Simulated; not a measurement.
# BiBa2Sb2, a composed functional: a self-consistent calculation at fixed positions

Program: an electronic-structure code (development build), plane waves with its own PAW datasets. The cell matches entry 4311687 of the Crystallography Open Database, at 1.015 times its volume per atom.

## Input

Lengths are in Å, energies in eV and positions fractional. Keys for the starting density, mixing and convergence are left out.

```yaml
crystal:
  lattice:
    - [-2.4129863, 3.86260693, 4.97408994]
    - [2.4129863, -3.86260693, 4.97408994]
    - [2.4129863, 3.86260693, -4.97408994]
  atoms:
    - { symbol: Bi, position: [0.0, 0.0, 0.0] }
    - { symbol: Ba, position: [0.72021, 0.22021, 0.5] }
    - { symbol: Ba, position: [0.27979, 0.77979, 0.5] }
    - { symbol: Sb, position: [0.7016, 0.5, 0.2016] }
    - { symbol: Sb, position: [0.2984, 0.5, 0.7984] }
kpoints:
  mp_grid: { grid: [3, 4, 5], shift: [0.5, 0.0, 0.5] }
magnetization:
  spin_polarized: false
scf:
  occupations: { method: fermi_dirac, width: 0.1159 }
  lower_state_search: "off"
hamiltonian:
  pseudopotentials: { kind: paw }
  xc:
    exchange: { pbe: { weight: 1.0, kappa: 1.236, mu: 0.1105 } }
    correlation: lda
basis:
  ecutwfc: 420
```

## Result

- Free energy: -37007.3548 eV per cell, -7401.4710 eV per atom (its zero depends on the PAW datasets)
- Energy extrapolated to zero smearing: -37007.3075 eV per cell
- Valence electrons: 65
- k-points at the start of the run: 31
- Spin: not polarised

Electrons near each atom are the smooth valence density's integral over a sphere (radii in Å: Bi 1.40, Ba 1.40, Sb 1.40). The spheres may overlap, only waves up to 11 Å⁻¹ are summed, and the values aren't ionic charges.

| Atom | Electrons |
|---|---|
| Bi 1 | 12.83 |
| Ba 2 | 7.38 |
| Ba 3 | 7.38 |
| Sb 4 | 13.15 |
| Sb 5 | 13.15 |

Long-wave Fourier components of the smooth valence density, as its integral over the cell times exp(-iG·r), in electrons:

| h k l | d, Å | Re | Im |
|---|---|---|---|
| 0 1 -1 | 6.102 | 2.09 | 0.00 |
| 1 0 0 | 6.102 | 2.09 | 0.00 |
| 1 1 -1 | 4.974 | 23.9 | 0.00 |
| 0 1 0 | 4.342 | -9.98 | 0.00 |
| 1 0 -1 | 4.342 | -9.98 | 0.00 |
| 0 0 1 | 4.093 | 6.47 | 0.00 |
| 1 -1 0 | 4.093 | 6.47 | 0.00 |
| 1 -1 1 | 3.863 | 2.30 | 0.00 |
| 0 2 -1 | 3.160 | 20.8 | 0.00 |
| 1 1 0 | 3.160 | 20.8 | 0.00 |
| 1 1 -2 | 3.160 | 20.8 | 0.00 |
| 2 0 -1 | 3.160 | 20.8 | 0.00 |
| 0 2 -2 | 3.051 | -13.4 | 0.00 |
| 2 0 0 | 3.051 | -13.4 | 0.00 |

This state isn't known to be the ground state.
